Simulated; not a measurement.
# Al4Au4, r2SCAN: a self-consistent calculation at fixed positions

Program: an electronic-structure code (development build), plane waves with its own PAW datasets. The cell matches entry 1523318 of the Crystallography Open Database, at 0.999 times its volume per atom.

## Input

Lengths are in Å, energies in eV and positions fractional. Keys for the starting density, mixing and convergence are left out.

```yaml
crystal:
  lattice:
    - [6.398476, 0.0, 0.0]
    - [0.0, 3.327911, 0.0]
    - [-0.346408, 0.0, 6.314594]
  atoms:
    - { symbol: Al, position: [0.318, 0.25, 0.9211] }
    - { symbol: Al, position: [0.682, 0.75, 0.0789] }
    - { symbol: Au, position: [0.4737, 0.25, 0.3092] }
    - { symbol: Au, position: [0.5263, 0.75, 0.6908] }
    - { symbol: Au, position: [0.0076, 0.25, 0.1871] }
    - { symbol: Au, position: [0.9924, 0.75, 0.8129] }
    - { symbol: Al, position: [0.8215, 0.25, 0.5492] }
    - { symbol: Al, position: [0.1785, 0.75, 0.4508] }
kpoints:
  mp_grid: { grid: [3, 5, 3], shift: [0.5, 0.5, 0.0] }
magnetization:
  spin_polarized: false
scf:
  occupations: { method: fermi_dirac, width: 0.104 }
  lower_state_search: "off"
hamiltonian:
  pseudopotentials: { kind: paw }
  xc: r2scan
basis:
  ecutwfc: 500
```

## Result

- Free energy: -54818.8188 eV per cell, -6852.3523 eV per atom (its zero depends on the PAW datasets)
- Energy extrapolated to zero smearing: -54818.7816 eV per cell
- Valence electrons: 88
- k-points at the start of the run: 15
- Spin: not polarised

Electrons near each atom are the smooth valence density's integral over a sphere (radii in Å: Al 1.40, Au 1.40). The spheres may overlap, only waves up to 11 Å⁻¹ are summed, and the values aren't ionic charges.

| Atom | Electrons |
|---|---|
| Al 1 | 2.17 |
| Al 2 | 2.17 |
| Au 3 | 18.08 |
| Au 4 | 18.08 |
| Au 5 | 18.09 |
| Au 6 | 18.09 |
| Al 7 | 2.27 |
| Al 8 | 2.27 |

Long-wave Fourier components of the smooth valence density, as its integral over the cell times exp(-iG·r), in electrons:

| h k l | d, Å | Re | Im |
|---|---|---|---|
| 1 0 0 | 6.389 | 0.49 | 0.00 |
| 0 0 1 | 6.315 | 0.44 | 0.00 |
| 1 0 -1 | 4.619 | 26.0 | 0.00 |
| 1 0 1 | 4.373 | 14.5 | 0.00 |
| 2 0 0 | 3.194 | 46.5 | 0.00 |
| 0 0 2 | 3.157 | -33.8 | 0.00 |
| 1 1 0 | 2.951 | -4.84 | 0.00 |
| 1 -1 0 | 2.951 | 4.84 | 0.00 |
| 0 1 1 | 2.944 | -42.1 | 0.00 |
| 0 1 -1 | 2.944 | 42.1 | 0.00 |
| 2 0 -1 | 2.916 | -3.51 | 0.00 |
| 1 0 -2 | 2.894 | -2.12 | 0.00 |
| 2 0 1 | 2.790 | 5.14 | 0.00 |
| 1 0 2 | 2.771 | 2.98 | 0.00 |

This state isn't known to be the ground state.
